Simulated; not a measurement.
# ReO6MgSr2, a composed functional: a self-consistent calculation at fixed positions

Program: an electronic-structure code (development build), plane waves with its own PAW datasets. The cell matches entry 1532707 of the Crystallography Open Database, at 0.990 times its volume per atom.

## Input

Lengths are in Å, energies in eV and positions fractional. Keys for the starting density, mixing and convergence are left out.

```yaml
crystal:
  lattice:
    - [0.0, 5.551842, 0.0]
    - [5.551842, 0.0, 0.0]
    - [2.775921, 2.775921, -3.948117]
  atoms:
    - { symbol: Re, position: [0.0, 0.0, 0.0] }
    - { symbol: O, position: [0.2466, 0.2466, 0.0] }
    - { symbol: O, position: [0.2466, 0.7534, 0.0] }
    - { symbol: O, position: [0.7534, 0.7534, 0.0] }
    - { symbol: O, position: [0.7534, 0.2466, 0.0] }
    - { symbol: Mg, position: [0.5, 0.5, 0.0] }
    - { symbol: O, position: [0.2471, 0.2471, 0.5058] }
    - { symbol: O, position: [0.7529, 0.7529, 0.4942] }
    - { symbol: Sr, position: [0.75, 0.25, 0.5] }
    - { symbol: Sr, position: [0.25, 0.75, 0.5] }
kpoints:
  mp_grid: { grid: [4, 4, 5], shift: [0.0, 0.0, 0.0] }
magnetization:
  spin_polarized: false
scf:
  occupations: { method: fermi_dirac }
  lower_state_search: "off"
hamiltonian:
  pseudopotentials: { kind: paw }
  xc: { exchange: { b88: 0.7, rpbe: 0.3 }, correlation: lyp }
basis:
  ecutwfc: 420
```

## Result

- Free energy: -23349.3633 eV per cell, -2334.9363 eV per atom (its zero depends on the PAW datasets)
- Energy extrapolated to zero smearing: -23349.2912 eV per cell
- Valence electrons: 81
- k-points at the start of the run: 27
- Spin: not polarised

Electrons near each atom are the smooth valence density's integral over a sphere (radii in Å: Re 1.40, O 0.95, Mg 1.40, Sr 1.40). The spheres may overlap, only waves up to 11 Å⁻¹ are summed, and the values aren't ionic charges.

| Atom | Electrons |
|---|---|
| Re 1 | 14.52 |
| O 2 | 5.77 |
| O 3 | 5.77 |
| O 4 | 5.77 |
| O 5 | 5.77 |
| Mg 6 | 10.22 |
| O 7 | 5.76 |
| O 8 | 5.76 |
| Sr 9 | 8.04 |
| Sr 10 | 8.04 |

Long-wave Fourier components of the smooth valence density, as the integral over the cell of the density times exp(-iG·r), in electrons:

| h k l | d, Å | Re | Im |
|---|---|---|---|
| 0 1 0 | 4.542 | 3.31 | 0.00 |
| 0 1 1 | 4.542 | 3.31 | 0.00 |
| 1 0 0 | 4.542 | 3.31 | 0.00 |
| 1 0 1 | 4.542 | 3.31 | 0.00 |
| 0 0 1 | 3.948 | 16.2 | 0.00 |
| 1 1 1 | 3.926 | 16.2 | 0.00 |
| 1 -1 0 | 3.926 | 16.2 | 0.00 |
| 1 1 0 | 2.784 | 14.1 | 0.00 |
| 1 1 2 | 2.784 | 14.1 | 0.00 |
| 1 -1 1 | 2.784 | 14.1 | 0.00 |
| 1 -1 -1 | 2.784 | 14.1 | 0.00 |
| 0 2 1 | 2.776 | 14.1 | 0.00 |
| 2 0 1 | 2.776 | 14.1 | 0.00 |
| 0 1 2 | 2.378 | -0.43 | 0.00 |

This state isn't known to be the ground state.
